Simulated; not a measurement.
# Zn3Ti3Dy3, PBE: a self-consistent calculation at fixed positions

Program: an electronic-structure code (development build), plane waves with its own PAW datasets. The cell is a known structure type with other elements put in, then strained and with its atoms displaced. It was generated, and needn't be a real material.

## Input

Lengths are in Å, energies in eV and positions fractional. Keys for the starting density, mixing and convergence are left out.

```yaml
crystal:
  lattice:
    - [6.883636, 0.046859, 0.058243]
    - [-3.401237, 6.169258, 0.07692]
    - [0.028141, 0.059161, 3.403235]
  atoms:
    - { symbol: Zn, position: [0.996996, 0.002863, 0.482457] }
    - { symbol: Zn, position: [0.329387, 0.652603, 0.01479] }
    - { symbol: Zn, position: [0.665186, 0.327526, 0.014243] }
    - { symbol: Ti, position: [0.236717, 0.994623, 0.032801] }
    - { symbol: Ti, position: [0.758746, 0.759085, 0.992614] }
    - { symbol: Ti, position: [0.998636, 0.244465, 0.990784] }
    - { symbol: Dy, position: [0.577204, 0.987151, 0.500096] }
    - { symbol: Dy, position: [0.419196, 0.425298, 0.494498] }
    - { symbol: Dy, position: [0.998768, 0.582364, 0.504619] }
kpoints:
  mp_grid: { grid: [3, 3, 5], shift: [0.5, 0.5, 0.0] }
magnetization:
  spin_polarized: false
scf:
  occupations: { method: fermi_dirac }
  lower_state_search: "off"
hamiltonian:
  pseudopotentials: { kind: paw }
  xc: pbe
basis:
  ecutwfc: 420
```

## Result

- Free energy: -49257.8125 eV per cell, -5473.0903 eV per atom (its zero depends on the PAW datasets)
- Energy extrapolated to zero smearing: -49256.8098 eV per cell
- Valence electrons: 132
- k-points at the start of the run: 23
- Spin: not polarised

Electrons near each atom are the smooth valence density's integral over a sphere (radii in Å: Zn 1.40, Ti 1.40, Dy 1.40). The spheres may overlap, only waves up to 11 Å⁻¹ are summed, and the values aren't ionic charges.

| Atom | Electrons |
|---|---|
| Zn 1 | 12.24 |
| Zn 2 | 11.89 |
| Zn 3 | 11.78 |
| Ti 4 | 11.20 |
| Ti 5 | 11.19 |
| Ti 6 | 11.20 |
| Dy 7 | 18.27 |
| Dy 8 | 18.32 |
| Dy 9 | 18.29 |

Long-wave Fourier components of the smooth valence density, as its integral over the cell times exp(-iG·r), in electrons:

| h k l | d, Å | Re | Im |
|---|---|---|---|
| 0 1 0 | 6.189 | -2.45 | 1.61 |
| 1 0 0 | 6.049 | -1.22 | -0.08 |
| 1 -1 0 | 5.982 | -0.83 | 2.20 |
| 1 1 0 | 3.559 | 3.26 | 10.2 |
| 1 -2 0 | 3.519 | 2.88 | 9.15 |
| 2 -1 0 | 3.441 | 2.83 | -11.3 |
| 0 0 1 | 3.401 | -8.38 | -3.55 |
| 0 2 0 | 3.095 | 20.5 | 0.95 |
| 0 1 1 | 3.025 | 0.09 | -3.25 |
| 2 0 0 | 3.024 | 19.3 | 0.24 |
| 1 0 1 | 3.005 | -0.82 | 0.96 |
| 2 -2 0 | 2.991 | 16.6 | 1.63 |
| 1 -1 -1 | 2.960 | 1.93 | -0.03 |
| 1 -1 1 | 2.954 | -1.29 | -1.39 |

This state isn't known to be the ground state.
